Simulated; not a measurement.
# S8Lu4Cd2, PBE: a self-consistent calculation at fixed positions

Program: an electronic-structure code (development build), plane waves with its own PAW datasets. The cell is strained, with displaced atoms. It was generated, and needn't be a real material.

## Input

Lengths are in Å, energies in eV and positions fractional. Keys for the starting density, mixing and convergence are left out.

```yaml
crystal:
  lattice:
    - [-0.015668, 5.375743, 5.385207]
    - [5.383743, 0.036072, 5.333466]
    - [5.421756, 5.362015, -0.001941]
  atoms:
    - { symbol: S, position: [0.378284, 0.374804, 0.373005] }
    - { symbol: S, position: [0.378612, 0.882544, 0.87589] }
    - { symbol: S, position: [0.37566, 0.381788, 0.860437] }
    - { symbol: S, position: [0.870393, 0.399208, 0.852143] }
    - { symbol: S, position: [0.873397, 0.373525, 0.376947] }
    - { symbol: S, position: [0.874422, 0.858287, 0.879311] }
    - { symbol: S, position: [0.3767, 0.867535, 0.374677] }
    - { symbol: S, position: [0.864558, 0.88046, 0.388381] }
    - { symbol: Lu, position: [0.619398, 0.613713, 0.632133] }
    - { symbol: Lu, position: [0.117259, 0.629873, 0.621185] }
    - { symbol: Lu, position: [0.634941, 0.618538, 0.116599] }
    - { symbol: Lu, position: [0.622296, 0.127126, 0.623794] }
    - { symbol: Cd, position: [0.013522, 0.991133, 0.990932] }
    - { symbol: Cd, position: [0.250657, 0.24222, 0.257751] }
kpoints:
  mp_grid: { grid: [3, 3, 3], shift: [0.5, 0.5, 0.0] }
magnetization:
  spin_polarized: false
scf:
  occupations: { method: fermi_dirac }
  lower_state_search: "off"
hamiltonian:
  pseudopotentials: { kind: paw }
  xc: pbe
basis:
  ecutwfc: 420
```

## Result

- Free energy: -82676.6666 eV per cell, -5905.4762 eV per atom (its zero depends on the PAW datasets)
- Energy extrapolated to zero smearing: -82676.6665 eV per cell
- Valence electrons: 188
- k-points at the start of the run: 14
- Spin: not polarised

Electrons near each atom are the smooth valence density's integral over a sphere (radii in Å: S 1.32, Lu 1.40, Cd 1.40). The spheres may overlap, only waves up to 11 Å⁻¹ are summed, and the values aren't ionic charges.

| Atom | Electrons |
|---|---|
| S 1 | 5.53 |
| S 2 | 5.56 |
| S 3 | 5.52 |
| S 4 | 5.56 |
| S 5 | 5.52 |
| S 6 | 5.54 |
| S 7 | 5.54 |
| S 8 | 5.50 |
| Lu 9 | 22.96 |
| Lu 10 | 22.97 |
| Lu 11 | 22.94 |
| Lu 12 | 22.95 |
| Cd 13 | 18.96 |
| Cd 14 | 19.06 |

Long-wave Fourier components of the smooth valence density, as its integral over the cell times exp(-iG·r), in electrons:

| h k l | d, Å | Re | Im |
|---|---|---|---|
| 1 0 0 | 6.236 | -13.5 | 13.7 |
| 0 0 1 | 6.215 | -14.7 | 16.8 |
| 1 1 1 | 6.212 | -14.3 | -14.6 |
| 0 1 0 | 6.157 | -15.2 | 14.1 |
| 0 1 1 | 5.410 | -1.90 | 1.85 |
| 1 1 0 | 5.360 | 0.35 | -1.12 |
| 1 0 1 | 5.351 | -1.47 | 0.32 |
| 1 0 -1 | 3.827 | 30.5 | 1.29 |
| 1 1 2 | 3.812 | 30.5 | 0.40 |
| 2 1 1 | 3.804 | 30.6 | -4.12 |
| 1 -1 0 | 3.796 | 30.3 | -8.28 |
| 1 2 1 | 3.789 | 30.6 | -0.16 |
| 0 1 -1 | 3.769 | 30.3 | 4.90 |
| 0 1 2 | 3.266 | 39.1 | 44.6 |

This state isn't known to be the ground state.
